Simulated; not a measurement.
# CrF6H, r2SCAN: a self-consistent calculation at fixed positions

Program: an electronic-structure code (development build), plane waves with its own PAW datasets. The cell is a known structure type with other elements put in, at an estimated volume. It was generated, and needn't be a real material.

## Input

Lengths are in Å, energies in eV and positions fractional. Keys for the starting density, mixing and convergence are left out.

```yaml
crystal:
  lattice:
    - [4.95512392, 0.0, 0.0]
    - [-2.47756246, 4.2912677, 0.0]
    - [0.0, -2.86084177, 4.26407335]
  atoms:
    - { symbol: Cr, position: [0.0, 0.0, 0.0] }
    - { symbol: F, position: [0.245, 0.9, 0.76] }
    - { symbol: F, position: [0.86, 0.105, 0.76] }
    - { symbol: F, position: [0.655, 0.515, 0.76] }
    - { symbol: F, position: [0.755, 0.1, 0.24] }
    - { symbol: F, position: [0.14, 0.895, 0.24] }
    - { symbol: F, position: [0.345, 0.485, 0.24] }
    - { symbol: H, position: [0.5, 0.0, 0.5] }
kpoints:
  mp_grid: { grid: [5, 5, 4], shift: [0.0, 0.0, 0.0] }
magnetization:
  spin_polarized: true
scf:
  occupations: { method: methfessel_paxton, width: 0.0972 }
hamiltonian:
  pseudopotentials: { kind: paw }
  xc: r2scan
basis:
  ecutwfc: 500
```

## Result

- Free energy: -8254.1840 eV per cell, -1031.7730 eV per atom (its zero depends on the PAW datasets)
- Energy extrapolated to zero smearing: -8254.1840 eV per cell
- Valence electrons: 57
- k-points at the start of the run: 51
- Spin: collinear
- Total spin moment of the cell: about 1.0 μB

Electrons near each atom are the smooth valence density's integral over a sphere (radii in Å: Cr 1.40, F 0.96, H 0.66). The spheres may overlap, only waves up to 11 Å⁻¹ are summed, and the values aren't ionic charges. The spin moments are the program's own, from other spheres that don't overlap.

| Atom | Electrons | Spin moment, μB |
|---|---|---|
| Cr 1 | 15.45 | 0.90 |
| F 2 | 6.67 | -0.02 |
| F 3 | 6.68 | 0.00 |
| F 4 | 6.67 | -0.02 |
| F 5 | 6.67 | -0.02 |
| F 6 | 6.68 | 0.00 |
| F 7 | 6.67 | -0.02 |
| H 8 | 0.21 | 0.01 |

Long-wave Fourier components of the smooth valence density, as its integral over the cell times exp(-iG·r), in electrons:

| h k l | d, Å | Re | Im |
|---|---|---|---|
| 0 0 1 | 4.264 | 12.6 | 0.00 |
| 1 0 0 | 4.068 | 11.4 | 0.00 |
| 1 -1 0 | 4.068 | 11.4 | 0.00 |
| 0 1 -1 | 4.068 | 11.4 | 0.00 |
| 0 1 0 | 3.563 | 17.3 | 0.00 |
| 1 -1 1 | 3.563 | 17.3 | 0.00 |
| 1 0 -1 | 3.563 | 17.3 | 0.00 |
| 0 1 -2 | 2.564 | 2.42 | 0.00 |
| 1 0 1 | 2.564 | 2.44 | 0.00 |
| 1 -1 -1 | 2.564 | 2.52 | 0.00 |
| 2 -1 0 | 2.478 | -4.59 | 0.00 |
| 1 1 -1 | 2.478 | -4.63 | 0.00 |
| 1 -2 1 | 2.478 | -4.59 | 0.00 |
| 0 1 1 | 2.197 | 6.74 | 0.00 |

This state isn't known to be the ground state.
